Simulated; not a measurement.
# O10La3Re2, r2SCAN: a self-consistent calculation at fixed positions

Program: an electronic-structure code (development build), plane waves with its own PAW datasets. The cell is disordered. It was generated, and needn't be a real material.

## Input

Lengths are in Å, energies in eV and positions fractional. Keys for the starting density, mixing and convergence are left out.

```yaml
crystal:
  lattice:
    - [5.380285, 1.190454, -0.213994]
    - [-0.213563, 6.573143, -0.142421]
    - [0.952397, 0.734406, 5.823337]
  atoms:
    - { symbol: O, position: [0.631349, 0.791071, 0.666398] }
    - { symbol: O, position: [0.629104, 0.574858, 0.851424] }
    - { symbol: O, position: [0.671233, 0.284384, 0.024202] }
    - { symbol: O, position: [0.806404, 0.185347, 0.77421] }
    - { symbol: La, position: [0.265238, 0.172182, 0.816937] }
    - { symbol: La, position: [0.584449, 0.456799, 0.403757] }
    - { symbol: O, position: [0.238453, 0.896244, 0.15498] }
    - { symbol: O, position: [0.706126, 0.033756, 0.6048] }
    - { symbol: O, position: [0.093513, 0.14175, 0.440626] }
    - { symbol: O, position: [0.008442, 0.951629, 0.650754] }
    - { symbol: La, position: [0.738245, 0.884515, 0.075342] }
    - { symbol: Re, position: [0.028406, 0.66993, 0.467295] }
    - { symbol: Re, position: [0.241013, 0.587882, 0.025775] }
    - { symbol: O, position: [0.892965, 0.44518, 0.984747] }
    - { symbol: O, position: [0.881116, 0.425189, 0.703837] }
kpoints:
  mp_grid: { grid: [4, 3, 3], shift: [0.0, 0.0, 0.0] }
magnetization:
  spin_polarized: false
scf:
  occupations: { method: fermi_dirac }
  lower_state_search: "off"
hamiltonian:
  pseudopotentials: { kind: paw }
  xc: r2scan
basis:
  ecutwfc: 500
```

## Result

- Free energy: -46211.3747 eV per cell, -3080.7583 eV per atom (its zero depends on the PAW datasets)
- Energy extrapolated to zero smearing: -46211.2137 eV per cell
- Valence electrons: 123
- k-points at the start of the run: 19
- Spin: not polarised

Electrons near each atom are the smooth valence density's integral over a sphere (radii in Å: O 0.95, La 1.40, Re 1.40). The spheres may overlap, only waves up to 11 Å⁻¹ are summed, and the values aren't ionic charges.

| Atom | Electrons |
|---|---|
| O 1 | 5.52 |
| O 2 | 5.58 |
| O 3 | 5.59 |
| O 4 | 5.60 |
| La 5 | 8.20 |
| La 6 | 8.21 |
| O 7 | 5.54 |
| O 8 | 5.58 |
| O 9 | 5.39 |
| O 10 | 5.54 |
| La 11 | 8.20 |
| Re 12 | 13.37 |
| Re 13 | 13.41 |
| O 14 | 5.57 |
| O 15 | 5.63 |

Long-wave Fourier components of the smooth valence density, as the integral over the cell of the density times exp(-iG·r), in electrons:

| h k l | d, Å | Re | Im |
|---|---|---|---|
| 0 1 0 | 6.448 | -9.14 | 6.46 |
| 0 0 1 | 5.868 | 4.98 | 15.2 |
| 1 0 0 | 5.374 | 14.0 | 10.6 |
| 1 1 0 | 4.533 | 8.42 | 3.20 |
| 0 1 1 | 4.505 | 1.33 | 0.98 |
| 1 0 1 | 4.247 | -25.1 | -2.68 |
| 0 1 -1 | 4.192 | -18.1 | -6.99 |
| 1 1 1 | 3.903 | 11.2 | -7.70 |
| 1 -1 0 | 3.815 | -5.46 | -2.54 |
| 1 0 -1 | 3.729 | 3.25 | -5.79 |
| 1 1 -1 | 3.338 | -3.47 | 2.78 |
| 1 -1 1 | 3.273 | -16.6 | 9.78 |
| 0 2 0 | 3.224 | 6.90 | -8.02 |
| 1 -1 -1 | 3.129 | -3.44 | 2.85 |

This state isn't known to be the ground state.
